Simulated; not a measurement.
# Cu4Si2O8, a composed functional: a self-consistent calculation at fixed positions

Program: an electronic-structure code (development build), plane waves with its own PAW datasets. The cell is a known structure type with other elements put in, at an estimated volume. It was generated, and needn't be a real material.

## Input

Lengths are in Å, energies in eV and positions fractional. Keys for the starting density, mixing and convergence are left out.

```yaml
crystal:
  lattice:
    - [-3.42075041, 3.42075041, 3.15556085]
    - [3.42075041, -3.42075041, 3.15556085]
    - [3.42075041, 3.42075041, -3.15556085]
  atoms:
    - { symbol: Cu, position: [0.375, 0.282, 0.407] }
    - { symbol: Cu, position: [0.718, 0.125, 0.093] }
    - { symbol: Cu, position: [0.875, 0.968, 0.593] }
    - { symbol: Cu, position: [0.032, 0.625, 0.907] }
    - { symbol: Si, position: [0.5, 0.5, 0.0] }
    - { symbol: Si, position: [0.25, 0.75, 0.5] }
    - { symbol: O, position: [0.6266, 0.4455, 0.7969] }
    - { symbol: O, position: [0.5545, 0.3514, 0.1811] }
    - { symbol: O, position: [0.6486, 0.8297, 0.2031] }
    - { symbol: O, position: [0.1703, 0.3734, 0.8189] }
    - { symbol: O, position: [0.1234, 0.4203, 0.3189] }
    - { symbol: O, position: [0.1955, 0.8766, 0.2969] }
    - { symbol: O, position: [0.1014, 0.8045, 0.6811] }
    - { symbol: O, position: [0.5797, 0.8986, 0.7031] }
kpoints:
  mp_grid: { grid: [4, 4, 4], shift: [0.5, 0.5, 0.5] }
magnetization:
  spin_polarized: false
scf:
  occupations: { method: fermi_dirac, width: 0.0142 }
  lower_state_search: "off"
hamiltonian:
  pseudopotentials: { kind: paw }
  xc:
    exchange: { pbe: { weight: 1.0, kappa: 0.764, mu: 0.2621 } }
    correlation: pbesol
basis:
  ecutwfc: 420
```

## Result

- Free energy: -32449.0542 eV per cell, -2317.7896 eV per atom (its zero depends on the PAW datasets)
- Energy extrapolated to zero smearing: -32449.0481 eV per cell
- Valence electrons: 132
- k-points at the start of the run: 11
- Spin: not polarised

Electrons near each atom are the smooth valence density's integral over a sphere (radii in Å: Cu 1.40, Si 1.40, O 0.95). The spheres may overlap, only waves up to 11 Å⁻¹ are summed, and the values aren't ionic charges.

| Atom | Electrons |
|---|---|
| Cu 1 | 19.06 |
| Cu 2 | 19.06 |
| Cu 3 | 19.06 |
| Cu 4 | 19.06 |
| Si 5 | 8.30 |
| Si 6 | 8.30 |
| O 7 | 5.88 |
| O 8 | 5.88 |
| O 9 | 5.88 |
| O 10 | 5.88 |
| O 11 | 5.88 |
| O 12 | 5.88 |
| O 13 | 5.88 |
| O 14 | 5.88 |

Long-wave Fourier components of the smooth valence density, as its integral over the cell times exp(-iG·r), in electrons:

| h k l | d, Å | Re | Im |
|---|---|---|---|
| 0 1 0 | 4.639 | 6.64 | -6.64 |
| 0 1 -1 | 4.639 | 6.64 | 6.64 |
| 1 0 0 | 4.639 | 6.64 | 6.64 |
| 1 0 -1 | 4.639 | 6.64 | -6.64 |
| 1 -1 1 | 3.421 | -35.0 | 0.00 |
| 1 -1 -1 | 3.421 | -35.0 | 0.00 |
| 0 1 1 | 2.753 | -33.9 | 0.79 |
| 0 1 -2 | 2.753 | 0.79 | 33.9 |
| 1 0 1 | 2.753 | 0.79 | 33.9 |
| 1 0 -2 | 2.753 | -33.9 | 0.79 |
| 1 -2 0 | 2.753 | 0.79 | 33.9 |
| 1 -2 1 | 2.753 | -33.9 | 0.79 |
| 2 -1 0 | 2.753 | -33.9 | -0.79 |
| 2 -1 -1 | 2.753 | 0.79 | -33.9 |

This state isn't known to be the ground state.
